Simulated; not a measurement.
# TeK3Cl3, PBE: a self-consistent calculation at fixed positions

Program: an electronic-structure code (development build), plane waves with its own PAW datasets. The cell is a known structure type with other elements put in, then strained and with its atoms displaced. It was generated, and needn't be a real material.

## Input

Lengths are in Å, energies in eV and positions fractional. Keys for the starting density, mixing and convergence are left out.

```yaml
crystal:
  lattice:
    - [6.17378, -0.036593, 0.055909]
    - [-0.036593, 6.288054, -0.04863]
    - [0.055909, -0.04863, 6.096646]
  atoms:
    - { symbol: Te, position: [0.000806, 0.003682, 0.994481] }
    - { symbol: K, position: [0.495874, 0.992403, 0.015303] }
    - { symbol: K, position: [0.002581, 0.499455, 0.010796] }
    - { symbol: K, position: [0.001374, 0.000734, 0.502276] }
    - { symbol: Cl, position: [0.008468, 0.499138, 0.499454] }
    - { symbol: Cl, position: [0.501913, 0.00649, 0.50685] }
    - { symbol: Cl, position: [0.503092, 0.505768, 0.005177] }
kpoints:
  mp_grid: { grid: [3, 3, 3], shift: [0.0, 0.5, 0.0] }
magnetization:
  spin_polarized: false
scf:
  occupations: { method: fermi_dirac }
  lower_state_search: "off"
hamiltonian:
  pseudopotentials: { kind: paw }
  xc: pbe
basis:
  ecutwfc: 420
```

## Result

- Free energy: -14838.5780 eV per cell, -2119.7969 eV per atom (its zero depends on the PAW datasets)
- Energy extrapolated to zero smearing: -14838.4105 eV per cell
- Valence electrons: 64
- k-points at the start of the run: 14
- Spin: not polarised

Electrons near each atom are the smooth valence density's integral over a sphere (radii in Å: Te 1.40, K 1.40, Cl 1.28). The spheres may overlap, only waves up to 11 Å⁻¹ are summed, and the values aren't ionic charges.

| Atom | Electrons |
|---|---|
| Te 1 | 14.08 |
| K 2 | 7.89 |
| K 3 | 7.89 |
| K 4 | 7.90 |
| Cl 5 | 6.14 |
| Cl 6 | 6.15 |
| Cl 7 | 6.13 |

Long-wave Fourier components of the smooth valence density, as its integral over the cell times exp(-iG·r), in electrons:

| h k l | d, Å | Re | Im |
|---|---|---|---|
| 0 1 0 | 6.287 | 15.2 | -0.08 |
| 1 0 0 | 6.173 | 15.1 | -0.58 |
| 0 0 1 | 6.095 | 15.0 | -0.59 |
| 1 -1 0 | 4.430 | 0.44 | 0.71 |
| 0 1 -1 | 4.411 | 0.38 | -0.27 |
| 1 1 0 | 4.380 | 0.46 | -0.60 |
| 1 0 1 | 4.377 | 0.47 | 0.65 |
| 0 1 1 | 4.343 | 0.51 | 1.20 |
| 1 0 -1 | 4.298 | 0.53 | -0.58 |
| 1 -1 1 | 3.625 | 6.62 | 1.51 |
| 1 1 1 | 3.560 | 6.40 | -0.17 |
| 1 1 -1 | 3.553 | 6.47 | -2.34 |
| 1 -1 -1 | 3.544 | 6.38 | -0.69 |
| 0 2 0 | 3.144 | 36.8 | -0.50 |

This state isn't known to be the ground state.
